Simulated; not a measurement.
# Rh5I, PBE: a self-consistent calculation at fixed positions

Program: an electronic-structure code (development build), plane waves with its own PAW datasets. The cell is a crystal's, with a point defect. It was generated, and needn't be a real material.

## Input

Lengths are in Å, energies in eV and positions fractional. Keys for the starting density, mixing and convergence are left out.

```yaml
crystal:
  lattice:
    - [2.57979, 4.556476, -0.024425]
    - [-2.61888, 4.579044, 0.00267]
    - [-0.021953, -0.010177, 4.328443]
  atoms:
    - { symbol: Rh, position: [0.034736, 0.995466, 0.009669] }
    - { symbol: Rh, position: [0.501461, 0.550364, 0.486066] }
    - { symbol: I, position: [0.508462, 0.958922, 0.521818] }
    - { symbol: Rh, position: [0.045369, 0.42635, 0.482347] }
    - { symbol: Rh, position: [0.295676, 0.324481, 0.959064] }
    - { symbol: Rh, position: [0.689832, 0.668057, 0.073454] }
kpoints:
  mp_grid: { grid: [4, 4, 4], shift: [0.0, 0.5, 0.5] }
magnetization:
  spin_polarized: false
scf:
  occupations: { method: fermi_dirac }
  lower_state_search: "off"
hamiltonian:
  pseudopotentials: { kind: paw }
  xc: pbe
basis:
  ecutwfc: 420
```

## Result

- Free energy: -39519.9896 eV per cell, -6586.6649 eV per atom (its zero depends on the PAW datasets)
- Energy extrapolated to zero smearing: -39519.8241 eV per cell
- Valence electrons: 102
- k-points at the start of the run: 32
- Spin: not polarised

Electrons near each atom are the smooth valence density's integral over a sphere (radii in Å: Rh 1.40, I 1.40). The spheres may overlap, only waves up to 11 Å⁻¹ are summed, and the values aren't ionic charges.

| Atom | Electrons |
|---|---|
| Rh 1 | 15.84 |
| Rh 2 | 16.79 |
| I 3 | 15.82 |
| Rh 4 | 16.73 |
| Rh 5 | 16.44 |
| Rh 6 | 16.72 |

Long-wave Fourier components of the smooth valence density, as its integral over the cell times exp(-iG·r), in electrons:

| h k l | d, Å | Re | Im |
|---|---|---|---|
| 1 1 0 | 4.568 | -18.4 | -13.4 |
| 0 1 0 | 4.535 | -11.9 | 1.60 |
| 1 0 0 | 4.501 | -9.04 | -6.43 |
| 0 0 1 | 4.328 | -0.92 | -4.32 |
| 1 1 -1 | 3.149 | 13.5 | 5.86 |
| 0 1 1 | 3.141 | 18.1 | 2.06 |
| 1 0 -1 | 3.138 | 8.02 | 0.25 |
| 1 1 1 | 3.134 | 1.05 | 4.46 |
| 0 1 -1 | 3.121 | 5.44 | -5.67 |
| 1 0 1 | 3.103 | 21.4 | -2.24 |
| 1 2 0 | 2.637 | 19.7 | 7.65 |
| 2 1 0 | 2.618 | 16.2 | 3.81 |
| 1 -1 0 | 2.599 | 21.2 | 10.1 |
| 2 2 0 | 2.284 | 27.2 | -2.37 |

This state isn't known to be the ground state.
